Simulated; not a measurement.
# GaS2Rb, LDA: a self-consistent calculation at fixed positions

Program: an electronic-structure code (development build), plane waves with its own PAW datasets. The cell is a known structure type with other elements put in, then strained and with its atoms displaced. It was generated, and needn't be a real material.

## Input

Lengths are in Å, energies in eV and positions fractional. Keys for the starting density, mixing and convergence are left out.

```yaml
crystal:
  lattice:
    - [2.02705, 3.456324, -0.003783]
    - [-2.006789, 3.444627, 0.028377]
    - [-0.067178, -2.273638, 7.433345]
  atoms:
    - { symbol: Ga, position: [0.478977, 0.498718, 0.506664] }
    - { symbol: S, position: [0.212249, 0.275827, 0.69093] }
    - { symbol: S, position: [0.735437, 0.841143, 0.317195] }
    - { symbol: Rb, position: [0.942491, 0.039797, 0.014737] }
kpoints:
  mp_grid: { grid: [5, 5, 3], shift: [0.5, 0.0, 0.0] }
magnetization:
  spin_polarized: false
scf:
  occupations: { method: fermi_dirac }
  lower_state_search: "off"
hamiltonian:
  pseudopotentials: { kind: paw }
  xc: lda
basis:
  ecutwfc: 420
```

## Result

- Free energy: -8619.4859 eV per cell, -2154.8715 eV per atom (its zero depends on the PAW datasets)
- Energy extrapolated to zero smearing: -8619.4856 eV per cell
- Valence electrons: 34
- k-points at the start of the run: 38
- Spin: not polarised

Electrons near each atom are the smooth valence density's integral over a sphere (radii in Å: Ga 1.40, S 1.32, Rb 1.40). The spheres may overlap, only waves up to 11 Å⁻¹ are summed, and the values aren't ionic charges.

| Atom | Electrons |
|---|---|
| Ga 1 | 11.63 |
| S 2 | 5.16 |
| S 3 | 5.18 |
| Rb 4 | 7.48 |

Long-wave Fourier components of the smooth valence density, as the integral over the cell of the density times exp(-iG·r), in electrons:

| h k l | d, Å | Re | Im |
|---|---|---|---|
| 0 0 1 | 7.441 | -8.50 | -0.11 |
| 0 0 2 | 3.720 | 10.0 | -1.53 |
| 1 0 0 | 3.444 | -4.50 | 0.55 |
| 0 1 0 | 3.441 | -3.61 | -1.73 |
| 1 1 -1 | 3.406 | -3.91 | -0.86 |
| 1 0 -1 | 3.342 | 7.76 | 2.59 |
| 1 1 0 | 3.303 | 8.19 | 3.06 |
| 0 1 -1 | 3.300 | 8.35 | 1.79 |
| 0 1 1 | 2.972 | 16.8 | -3.35 |
| 1 0 1 | 2.946 | 17.3 | 2.51 |
| 1 1 -2 | 2.925 | 16.8 | 2.46 |
| 1 0 -2 | 2.764 | -2.35 | 0.71 |
| 1 1 1 | 2.740 | -2.21 | -1.40 |
| 0 1 -2 | 2.718 | -2.62 | -1.78 |

This state isn't known to be the ground state.
